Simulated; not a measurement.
# Ho2Os4, PBE +U: a self-consistent calculation at fixed positions

Program: an electronic-structure code (development build), plane waves with its own PAW datasets. The cell is a known structure type with other elements put in, at an estimated volume. It was generated, and needn't be a real material.

## Input

Lengths are in Å, energies in eV and positions fractional. Keys for the starting density, mixing and convergence are left out.

```yaml
crystal:
  lattice:
    - [0.0, 3.85228753, 3.85228753]
    - [3.85228753, 0.0, 3.85228753]
    - [3.85228753, 3.85228753, 0.0]
  atoms:
    - { symbol: Ho, position: [0.0, 0.0, 0.0] }
    - { symbol: Ho, position: [0.25, 0.25, 0.25] }
    - { symbol: Os, position: [0.625, 0.625, 0.625] }
    - { symbol: Os, position: [0.125, 0.625, 0.625] }
    - { symbol: Os, position: [0.625, 0.625, 0.125] }
    - { symbol: Os, position: [0.625, 0.125, 0.625] }
kpoints:
  mp_grid: { grid: [4, 4, 4], shift: [0.0, 0.0, 0.0] }
magnetization:
  spin_polarized: true
scf:
  occupations: { method: fermi_dirac, width: 0.0266 }
hamiltonian:
  pseudopotentials: { kind: paw }
  xc: pbe
  hubbard:
    projectors: atomic
    sites:
      - { species: Ho, l: f, u_eff: 5.38 }
      - { species: Os, l: d, u_eff: 1.56 }
basis:
  ecutwfc: 420
```

## Result

- Free energy: -68171.6662 eV per cell, -11361.9444 eV per atom (its zero depends on the PAW datasets)
- Energy extrapolated to zero smearing: -68171.6598 eV per cell
- Valence electrons: 106
- k-points at the start of the run: 36 (the crystal's symmetry wasn't imposed)
- Spin: collinear
- Total spin moment of the cell: about -6.7 μB

Electrons near each atom are the smooth valence density's integral over a sphere (radii in Å: Ho 1.40, Os 1.40). The spheres may overlap, only waves up to 11 Å⁻¹ are summed, and the values aren't ionic charges. The spin moments are the program's own, from other spheres that don't overlap.

| Atom | Electrons | Spin moment, μB |
|---|---|---|
| Ho 1 | 18.81 | -4.07 |
| Ho 2 | 18.81 | -4.07 |
| Os 3 | 14.86 | 0.35 |
| Os 4 | 14.86 | 0.35 |
| Os 5 | 14.85 | 0.35 |
| Os 6 | 14.86 | 0.35 |

Long-wave Fourier components of the smooth valence density, as the integral over the cell of the density times exp(-iG·r), in electrons:

| h k l | d, Å | Re | Im |
|---|---|---|---|
| 0 1 0 | 4.448 | -0.66 | 0.66 |
| 1 0 0 | 4.448 | -0.66 | 0.66 |
| 0 0 1 | 4.448 | -0.65 | 0.65 |
| 1 1 1 | 4.448 | -0.66 | -0.66 |
| 0 1 -1 | 2.724 | 24.7 | 0.00 |
| 1 0 -1 | 2.724 | 24.7 | 0.00 |
| 1 2 1 | 2.724 | 24.7 | 0.00 |
| 1 -1 0 | 2.724 | 24.7 | 0.00 |
| 2 1 1 | 2.724 | 24.7 | 0.00 |
| 1 1 2 | 2.724 | 24.7 | 0.00 |
| 1 2 0 | 2.323 | 20.1 | 20.1 |
| 2 1 0 | 2.323 | 20.1 | 20.1 |
| 2 2 1 | 2.323 | 20.1 | -20.1 |
| 0 1 2 | 2.323 | 20.1 | 20.1 |

This state isn't known to be the ground state. An open f shell has many self-consistent states, and a run often ends in a higher one.
